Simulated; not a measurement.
# LaSn3, a composed functional: a self-consistent calculation at fixed positions

Program: an electronic-structure code (development build), plane waves with its own PAW datasets. The cell is strained, with displaced atoms. It was generated, and needn't be a real material.

## Input

Lengths are in Å, energies in eV and positions fractional. Keys for the starting density, mixing and convergence are left out.

```yaml
crystal:
  lattice:
    - [4.798765, 0.005441, 0.001749]
    - [0.005441, 4.82002, -0.007173]
    - [0.001749, -0.007173, 4.808628]
  atoms:
    - { symbol: La, position: [0.990342, 0.044942, 0.985398] }
    - { symbol: Sn, position: [0.990316, 0.480997, 0.454524] }
    - { symbol: Sn, position: [0.455372, 0.92903, 0.528247] }
    - { symbol: Sn, position: [0.424284, 0.469016, 0.046521] }
kpoints:
  mp_grid: { grid: [4, 4, 4], shift: [0.0, 0.0, 0.0] }
magnetization:
  spin_polarized: false
scf:
  occupations: { method: fermi_dirac }
  lower_state_search: "off"
hamiltonian:
  pseudopotentials: { kind: paw }
  xc:
    exchange: { pbe: { weight: 1.0, kappa: 0.777, mu: 0.2622 } }
    correlation: lyp
basis:
  ecutwfc: 420
```

## Result

- Free energy: -24452.0094 eV per cell, -6113.0024 eV per atom (its zero depends on the PAW datasets)
- Energy extrapolated to zero smearing: -24451.9639 eV per cell
- Valence electrons: 53
- k-points at the start of the run: 36
- Spin: not polarised

Electrons near each atom are the smooth valence density's integral over a sphere (radii in Å: La 1.40, Sn 1.40). The spheres may overlap, only waves up to 11 Å⁻¹ are summed, and the values aren't ionic charges.

| Atom | Electrons |
|---|---|
| La 1 | 8.33 |
| Sn 2 | 12.33 |
| Sn 3 | 12.27 |
| Sn 4 | 12.35 |

Long-wave Fourier components of the smooth valence density, as the integral over the cell of the density times exp(-iG·r), in electrons:

| h k l | d, Å | Re | Im |
|---|---|---|---|
| 0 1 0 | 4.820 | -4.99 | -0.73 |
| 0 0 1 | 4.809 | -3.79 | -3.67 |
| 1 0 0 | 4.799 | -2.30 | -7.01 |
| 0 1 -1 | 3.409 | -1.91 | -12.8 |
| 1 1 0 | 3.405 | -3.91 | -3.16 |
| 0 1 1 | 3.399 | -4.71 | 1.09 |
| 1 0 1 | 3.398 | -3.65 | -3.11 |
| 1 -1 0 | 3.397 | -4.70 | 6.15 |
| 1 0 -1 | 3.396 | -2.42 | -0.46 |
| 1 1 -1 | 2.781 | 19.9 | 10.3 |
| 1 -1 1 | 2.778 | 25.4 | 0.53 |
| 1 1 1 | 2.777 | 23.7 | 9.73 |
| 1 -1 -1 | 2.771 | 24.4 | 2.51 |
| 0 2 0 | 2.410 | 18.6 | 7.84 |

This state isn't known to be the ground state.
